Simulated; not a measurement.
# S4Tl2In2, a composed functional: a self-consistent calculation at fixed positions

Program: an electronic-structure code (development build), plane waves with its own PAW datasets. The cell matches entry 7222901 of the Crystallography Open Database, at 1.021 times its volume per atom.

## Input

Lengths are in Å, energies in eV and positions fractional. Keys for the starting density, mixing and convergence are left out.

```yaml
crystal:
  lattice:
    - [3.85717734, 0.0, 0.0]
    - [-1.92858867, 3.34041629, 0.0]
    - [0.0, 0.0, 14.98558716]
  atoms:
    - { symbol: S, position: [0.3333, 0.6667, 0.595] }
    - { symbol: S, position: [0.6666, 0.3333, 0.095] }
    - { symbol: S, position: [0.3333, 0.6667, 0.905] }
    - { symbol: S, position: [0.6667, 0.3334, 0.405] }
    - { symbol: Tl, position: [0.3333, 0.6667, 0.25] }
    - { symbol: Tl, position: [0.6666, 0.3333, 0.75] }
    - { symbol: In, position: [0.0, 0.0, 0.0] }
    - { symbol: In, position: [0.0, 0.0, 0.5] }
kpoints:
  mp_grid: { grid: [5, 5, 2], shift: [0.0, 0.0, 0.5] }
magnetization:
  spin_polarized: false
scf:
  occupations: { method: fermi_dirac }
  lower_state_search: "off"
hamiltonian:
  pseudopotentials: { kind: paw }
  xc: { exchange: { pbe: 0.17, b88: 0.83 }, correlation: pbesol }
basis:
  ecutwfc: 420
```

## Result

- Free energy: -37873.0456 eV per cell, -4734.1307 eV per atom (its zero depends on the PAW datasets)
- Energy extrapolated to zero smearing: -37873.0452 eV per cell
- Valence electrons: 76
- k-points at the start of the run: 25
- Spin: not polarised

Electrons near each atom are the smooth valence density's integral over a sphere (radii in Å: S 1.32, Tl 1.40, In 1.40). The spheres may overlap, only waves up to 11 Å⁻¹ are summed, and the values aren't ionic charges.

| Atom | Electrons |
|---|---|
| S 1 | 5.31 |
| S 2 | 5.31 |
| S 3 | 5.31 |
| S 4 | 5.31 |
| Tl 5 | 11.17 |
| Tl 6 | 11.17 |
| In 7 | 11.40 |
| In 8 | 11.40 |

Long-wave Fourier components of the smooth valence density, as the integral over the cell of the density times exp(-iG·r), in electrons:

| h k l | d, Å | Re | Im |
|---|---|---|---|
| 0 0 2 | 7.493 | 8.13 | 0.00 |
| 0 0 4 | 3.746 | 24.0 | 0.00 |
| 0 1 0 | 3.340 | 2.35 | 0.00 |
| 1 0 0 | 3.340 | 2.34 | 0.00 |
| 1 -1 0 | 3.340 | 2.34 | 0.00 |
| 0 1 1 | 3.260 | 7.08 | 0.00 |
| 0 1 -1 | 3.260 | -7.08 | 0.00 |
| 1 0 1 | 3.260 | -7.08 | 0.00 |
| 1 0 -1 | 3.260 | 7.08 | 0.00 |
| 1 -1 1 | 3.260 | 7.08 | 0.00 |
| 1 -1 -1 | 3.260 | -7.08 | 0.00 |
| 0 1 2 | 3.051 | 20.3 | 0.00 |
| 0 1 -2 | 3.051 | 20.3 | 0.00 |
| 1 0 2 | 3.051 | 20.3 | 0.00 |

This state isn't known to be the ground state.
